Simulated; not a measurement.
# SnLuRu, r2SCAN: a self-consistent calculation at fixed positions

Program: an electronic-structure code (development build), plane waves with its own PAW datasets. The cell is a known structure type with other elements put in, then strained and with its atoms displaced. It was generated, and needn't be a real material.

## Input

Lengths are in Å, energies in eV and positions fractional. Keys for the starting density, mixing and convergence are left out.

```yaml
crystal:
  lattice:
    - [0.038974, 3.104519, 3.131694]
    - [3.185255, -0.069456, 3.240124]
    - [3.177167, 3.204861, -0.061368]
  atoms:
    - { symbol: Sn, position: [0.531263, 0.458192, 0.517559] }
    - { symbol: Lu, position: [0.261812, 0.260997, 0.245394] }
    - { symbol: Ru, position: [0.969487, 0.97842, 0.011904] }
kpoints:
  mp_grid: { grid: [5, 5, 5], shift: [0.0, 0.5, 0.0] }
magnetization:
  spin_polarized: false
scf:
  occupations: { method: fermi_dirac }
  lower_state_search: "off"
hamiltonian:
  pseudopotentials: { kind: paw }
  xc: r2scan
basis:
  ecutwfc: 500
```

## Result

- Free energy: -26671.2721 eV per cell, -8890.4240 eV per atom (its zero depends on the PAW datasets)
- Energy extrapolated to zero smearing: -26671.2263 eV per cell
- Valence electrons: 55
- k-points at the start of the run: 63
- Spin: not polarised

Electrons near each atom are the smooth valence density's integral over a sphere (radii in Å: Sn 1.40, Lu 1.40, Ru 1.40). The spheres may overlap, only waves up to 11 Å⁻¹ are summed, and the values aren't ionic charges.

| Atom | Electrons |
|---|---|
| Sn 1 | 12.51 |
| Lu 2 | 23.39 |
| Ru 3 | 15.14 |

Long-wave Fourier components of the smooth valence density, as its integral over the cell times exp(-iG·r), in electrons:

| h k l | d, Å | Re | Im |
|---|---|---|---|
| 0 1 0 | 3.752 | 0.75 | -20.2 |
| 0 0 1 | 3.740 | 2.46 | -19.0 |
| 1 1 1 | 3.647 | 3.66 | 22.2 |
| 1 0 0 | 3.587 | 0.38 | -14.8 |
| 1 1 0 | 3.213 | 0.60 | 6.47 |
| 1 0 1 | 3.186 | 0.49 | -0.57 |
| 0 1 1 | 3.161 | 0.79 | 2.62 |
| 0 1 -1 | 2.325 | 27.4 | 2.40 |
| 1 2 1 | 2.271 | 26.5 | 1.43 |
| 1 1 2 | 2.256 | 26.9 | -0.88 |
| 1 0 -1 | 2.236 | 26.4 | -0.12 |
| 1 -1 0 | 2.233 | 26.1 | -2.31 |
| 2 1 1 | 2.204 | 25.3 | -1.05 |
| 1 2 0 | 1.968 | 2.86 | 12.9 |

This state isn't known to be the ground state.
